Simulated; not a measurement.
# CsF6Bi, r2SCAN: a self-consistent calculation at fixed positions

Program: an electronic-structure code (development build), plane waves with its own PAW datasets. The cell is strained, with displaced atoms. It was generated, and needn't be a real material.

## Input

Lengths are in Å, energies in eV and positions fractional. Keys for the starting density, mixing and convergence are left out.

```yaml
crystal:
  lattice:
    - [4.190629, 2.300287, 2.841429]
    - [-4.104918, 2.179114, 2.818785]
    - [-0.062084, -4.358868, 2.730054]
  atoms:
    - { symbol: Cs, position: [0.499111, 0.492137, 0.50592] }
    - { symbol: F, position: [0.710262, 0.784431, 0.09929] }
    - { symbol: F, position: [0.091116, 0.714511, 0.795468] }
    - { symbol: F, position: [0.787881, 0.110233, 0.705617] }
    - { symbol: F, position: [0.289471, 0.208002, 0.886729] }
    - { symbol: F, position: [0.882271, 0.280577, 0.211962] }
    - { symbol: F, position: [0.199752, 0.886574, 0.276806] }
    - { symbol: Bi, position: [0.00438, 0.994499, 0.000807] }
kpoints:
  mp_grid: { grid: [4, 4, 4], shift: [0.0, 0.5, 0.5] }
magnetization:
  spin_polarized: false
scf:
  occupations: { method: methfessel_paxton, width: 0.2162 }
  lower_state_search: "off"
hamiltonian:
  pseudopotentials: { kind: paw }
  xc: r2scan
basis:
  ecutwfc: 500
```

## Result

- Free energy: -22956.8708 eV per cell, -2869.6088 eV per atom (its zero depends on the PAW datasets)
- Energy extrapolated to zero smearing: -22956.8708 eV per cell
- Valence electrons: 66
- k-points at the start of the run: 32
- Spin: not polarised

Electrons near each atom are the smooth valence density's integral over a sphere (radii in Å: Cs 1.40, F 0.96, Bi 1.40). The spheres may overlap, only waves up to 11 Å⁻¹ are summed, and the values aren't ionic charges.

| Atom | Electrons |
|---|---|
| Cs 1 | 6.69 |
| F 2 | 6.73 |
| F 3 | 6.75 |
| F 4 | 6.70 |
| F 5 | 6.73 |
| F 6 | 6.69 |
| F 7 | 6.78 |
| Bi 8 | 13.46 |

Long-wave Fourier components of the smooth valence density, as the integral over the cell of the density times exp(-iG·r), in electrons:

| h k l | d, Å | Re | Im |
|---|---|---|---|
| 1 0 0 | 5.482 | 16.1 | 0.73 |
| 0 1 0 | 5.371 | 15.8 | 0.20 |
| 0 0 1 | 5.111 | 16.0 | 0.39 |
| 1 -1 0 | 4.146 | 11.1 | -1.82 |
| 1 0 -1 | 3.934 | 10.5 | -0.26 |
| 0 1 -1 | 3.836 | 9.95 | 1.70 |
| 1 1 0 | 3.587 | 16.2 | 0.99 |
| 0 1 1 | 3.582 | 16.0 | 1.41 |
| 1 0 1 | 3.569 | 15.5 | -0.73 |
| 1 -1 -1 | 3.253 | 11.1 | -1.93 |
| 1 -1 1 | 3.188 | 11.8 | -0.60 |
| 1 1 -1 | 3.100 | 10.9 | 1.27 |
| 1 1 1 | 2.796 | -19.2 | -1.99 |
| 2 0 0 | 2.741 | -5.90 | -0.61 |

This state isn't known to be the ground state.
